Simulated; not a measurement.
# C6Sc2Al6, PBE: a self-consistent calculation at fixed positions

Program: an electronic-structure code (development build), plane waves with its own PAW datasets. The cell matches entry 1541065 of the Crystallography Open Database, at 0.971 times its volume per atom.

## Input

Lengths are in Å, energies in eV and positions fractional. Keys for the starting density, mixing and convergence are left out.

```yaml
crystal:
  lattice:
    - [3.321659, 0.0, 0.0]
    - [-1.660829, 2.876645, 0.0]
    - [0.0, 0.0, 16.609283]
  atoms:
    - { symbol: C, position: [0.3333, 0.6667, 0.25] }
    - { symbol: C, position: [0.6666, 0.3333, 0.75] }
    - { symbol: C, position: [0.3333, 0.6667, 0.5876] }
    - { symbol: C, position: [0.6666, 0.3333, 0.0876] }
    - { symbol: C, position: [0.3333, 0.6667, 0.9124] }
    - { symbol: C, position: [0.6667, 0.3334, 0.4124] }
    - { symbol: Sc, position: [0.0, 0.0, 0.0] }
    - { symbol: Sc, position: [0.0, 0.0, 0.5] }
    - { symbol: Al, position: [0.3333, 0.6667, 0.1293] }
    - { symbol: Al, position: [0.6666, 0.3333, 0.6293] }
    - { symbol: Al, position: [0.3333, 0.6667, 0.3707] }
    - { symbol: Al, position: [0.6667, 0.3334, 0.8707] }
    - { symbol: Al, position: [0.3333, 0.6667, 0.75] }
    - { symbol: Al, position: [0.6666, 0.3333, 0.25] }
kpoints:
  mp_grid: { grid: [6, 6, 1], shift: [0.0, 0.0, 0.0] }
magnetization:
  spin_polarized: false
scf:
  occupations: { method: fermi_dirac }
  lower_state_search: "off"
hamiltonian:
  pseudopotentials: { kind: paw }
  xc: pbe
basis:
  ecutwfc: 420
```

## Result

- Free energy: -9007.0213 eV per cell, -643.3587 eV per atom (its zero depends on the PAW datasets)
- Energy extrapolated to zero smearing: -9007.0094 eV per cell
- Valence electrons: 64
- k-points at the start of the run: 20
- Spin: not polarised

Electrons near each atom are the smooth valence density's integral over a sphere (radii in Å: C 1.06, Sc 1.40, Al 1.40). The spheres may overlap, only waves up to 11 Å⁻¹ are summed, and the values aren't ionic charges.

| Atom | Electrons |
|---|---|
| C 1 | 4.22 |
| C 2 | 4.22 |
| C 3 | 3.91 |
| C 4 | 3.91 |
| C 5 | 3.91 |
| C 6 | 3.91 |
| Sc 7 | 9.82 |
| Sc 8 | 9.82 |
| Al 9 | 2.98 |
| Al 10 | 2.98 |
| Al 11 | 2.98 |
| Al 12 | 2.98 |
| Al 13 | 3.10 |
| Al 14 | 3.10 |

Long-wave Fourier components of the smooth valence density, as its integral over the cell times exp(-iG·r), in electrons:

| h k l | d, Å | Re | Im |
|---|---|---|---|
| 0 0 2 | 8.305 | 14.0 | 0.00 |
| 0 0 4 | 4.152 | 12.4 | 0.00 |
| 0 1 0 | 2.877 | 3.65 | 0.00 |
| 1 0 0 | 2.877 | 3.64 | 0.00 |
| 1 -1 0 | 2.877 | 3.64 | 0.00 |
| 0 1 1 | 2.834 | 0.27 | 0.00 |
| 0 1 -1 | 2.834 | -0.27 | 0.00 |
| 1 0 1 | 2.834 | -0.27 | 0.00 |
| 1 0 -1 | 2.834 | 0.27 | 0.00 |
| 1 -1 1 | 2.834 | 0.27 | 0.00 |
| 1 -1 -1 | 2.834 | -0.27 | 0.00 |
| 0 0 6 | 2.768 | -2.58 | 0.00 |
| 0 1 2 | 2.718 | 12.2 | 0.00 |
| 0 1 -2 | 2.718 | 12.2 | 0.00 |

This state isn't known to be the ground state.
